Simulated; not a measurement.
# YSb2O6, r2SCAN: a self-consistent calculation at fixed positions

Program: an electronic-structure code (development build), plane waves with its own PAW datasets. The cell is a known structure type with other elements put in, then strained and with its atoms displaced. It was generated, and needn't be a real material.

## Input

Lengths are in Å, energies in eV and positions fractional. Keys for the starting density, mixing and convergence are left out.

```yaml
crystal:
  lattice:
    - [5.312584, 0.003895, -0.000933]
    - [-2.652919, 4.595022, 0.000317]
    - [-0.000894, -0.000166, 5.087421]
  atoms:
    - { symbol: "Y", position: [0.993575, 0.986606, 0.988809] }
    - { symbol: Sb, position: [0.325105, 0.652745, 0.506546] }
    - { symbol: Sb, position: [0.674421, 0.328885, 0.508214] }
    - { symbol: O, position: [0.360329, 0.996408, 0.293798] }
    - { symbol: O, position: [0.002874, 0.384166, 0.303572] }
    - { symbol: O, position: [0.629426, 0.631593, 0.298113] }
    - { symbol: O, position: [0.981876, 0.624311, 0.708038] }
    - { symbol: O, position: [0.613752, 0.986379, 0.714665] }
    - { symbol: O, position: [0.370686, 0.382217, 0.71724] }
kpoints:
  mp_grid: { grid: [4, 4, 4], shift: [0.0, 0.0, 0.0] }
magnetization:
  spin_polarized: false
scf:
  occupations: { method: fermi_dirac }
  lower_state_search: "off"
hamiltonian:
  pseudopotentials: { kind: paw }
  xc: r2scan
basis:
  ecutwfc: 500
```

## Result

- Free energy: -20271.1530 eV per cell, -2252.3503 eV per atom (its zero depends on the PAW datasets)
- Energy extrapolated to zero smearing: -20271.1208 eV per cell
- Valence electrons: 77
- k-points at the start of the run: 36
- Spin: not polarised

Electrons near each atom are the smooth valence density's integral over a sphere (radii in Å: Y 1.40, Sb 1.40, O 0.95). The spheres may overlap, only waves up to 11 Å⁻¹ are summed, and the values aren't ionic charges.

| Atom | Electrons |
|---|---|
| Y 1 | 8.57 |
| Sb 2 | 14.16 |
| Sb 3 | 14.05 |
| O 4 | 5.77 |
| O 5 | 5.89 |
| O 6 | 5.80 |
| O 7 | 5.87 |
| O 8 | 5.83 |
| O 9 | 5.83 |

Long-wave Fourier components of the smooth valence density, as its integral over the cell times exp(-iG·r), in electrons:

| h k l | d, Å | Re | Im |
|---|---|---|---|
| 0 0 1 | 5.087 | -24.5 | 1.93 |
| 1 0 0 | 4.603 | -7.16 | 0.19 |
| 0 1 0 | 4.597 | -9.22 | 1.09 |
| 1 -1 0 | 4.597 | -8.13 | 0.01 |
| 1 0 -1 | 3.414 | 15.6 | 0.68 |
| 1 0 1 | 3.413 | 14.4 | -0.46 |
| 1 -1 -1 | 3.411 | 17.2 | -1.01 |
| 0 1 -1 | 3.411 | 17.2 | 1.04 |
| 0 1 1 | 3.411 | 17.3 | 0.45 |
| 1 -1 1 | 3.410 | 16.4 | -0.49 |
| 1 1 0 | 2.656 | 7.55 | 0.58 |
| 2 -1 0 | 2.656 | 9.03 | -1.82 |
| 1 -2 0 | 2.653 | 8.64 | -2.74 |
| 0 0 2 | 2.544 | -1.03 | 0.72 |

This state isn't known to be the ground state.
